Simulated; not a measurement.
# F6Mn2, RPBE with spin-orbit coupling: a self-consistent calculation at fixed positions

Program: an electronic-structure code (development build), plane waves with its own PAW datasets. The cell is a known structure type with other elements put in, at an estimated volume. It was generated, and needn't be a real material.

## Input

Lengths are in Å, energies in eV and positions fractional. Keys for the starting density, mixing and convergence are left out.

```yaml
crystal:
  lattice:
    - [2.24727, -1.607704, -4.064415]
    - [0.0, 2.76313, -4.064415]
    - [3.1269, 1.607704, 4.064415]
  atoms:
    - { symbol: F, position: [0.917, 0.583, 0.75] }
    - { symbol: F, position: [0.25, 0.917, 0.75] }
    - { symbol: F, position: [0.583, 0.25, 0.75] }
    - { symbol: F, position: [0.083, 0.417, 0.25] }
    - { symbol: F, position: [0.75, 0.083, 0.25] }
    - { symbol: F, position: [0.417, 0.75, 0.25] }
    - { symbol: Mn, position: [0.0, 0.0, 0.0], spin: 4.5, spin_axis: [0.7118, -0.1443, 0.6874] }
    - { symbol: Mn, position: [0.5, 0.5, 0.5], spin: 4.5, spin_axis: [0.7118, -0.1443, 0.6874] }
kpoints:
  mp_grid: { grid: [5, 5, 4], shift: [0.0, 0.0, 0.5] }
magnetization:
  noncollinear: true
  spin_orbit: true
scf:
  occupations: { method: cold, width: 0.0895 }
hamiltonian:
  pseudopotentials: { kind: paw_fr }
  xc: rpbe
basis:
  ecutwfc: 420
```

## Result

- Free energy: -12672.4081 eV per cell, -1584.0510 eV per atom (its zero depends on the PAW datasets)
- Energy extrapolated to zero smearing: -12672.4092 eV per cell
- Valence electrons: 72
- k-points at the start of the run: 50
- Spin: spinor wavefunctions
- Total spin moment of the cell: about (1.8, -4.5, 6.3) μB

Electrons near each atom are the smooth valence density's integral over a sphere (radii in Å: F 0.96, Mn 1.40). The spheres may overlap, only waves up to 11 Å⁻¹ are summed, and the values aren't ionic charges. The spin moments are the program's own, under a smooth weight round each atom that overlaps its neighbours', so an atom can show some of a neighbour's spin and they needn't add up to the total.

| Atom | Electrons | Spin moment (x, y, z), μB |
|---|---|---|
| F 1 | 6.70 | 0.07, -0.18, 0.26 |
| F 2 | 6.70 | 0.07, -0.18, 0.26 |
| F 3 | 6.70 | 0.07, -0.18, 0.26 |
| F 4 | 6.70 | 0.07, -0.18, 0.26 |
| F 5 | 6.70 | 0.07, -0.18, 0.26 |
| F 6 | 6.70 | 0.07, -0.18, 0.26 |
| Mn 7 | 14.52 | 0.75, -1.96, 2.88 |
| Mn 8 | 14.52 | 0.85, -2.09, 2.77 |

Long-wave Fourier components of the smooth valence density, as its integral over the cell times exp(-iG·r), in electrons:

| h k l | d, Å | Re | Im |
|---|---|---|---|
| 1 0 -1 | 3.615 | 22.2 | 0.00 |
| 0 1 -1 | 3.615 | 22.2 | 0.00 |
| 1 1 0 | 3.615 | 22.2 | 0.00 |
| 1 0 1 | 2.667 | 18.9 | 0.00 |
| 0 1 1 | 2.667 | 18.9 | 0.00 |
| 1 1 -2 | 2.667 | 18.9 | 0.00 |
| 1 -1 0 | 2.457 | 3.50 | 0.00 |
| 2 1 -1 | 2.457 | 3.50 | 0.00 |
| 1 2 -1 | 2.457 | 3.50 | 0.00 |
| 0 0 2 | 2.282 | -10.3 | 0.00 |
| 1 -1 -1 | 2.164 | -22.5 | 0.00 |
| 1 -1 1 | 2.164 | 22.5 | 0.00 |
| 2 1 -2 | 2.164 | 22.5 | 0.00 |
| 2 1 0 | 2.164 | -22.5 | 0.00 |

This state isn't known to be the ground state.
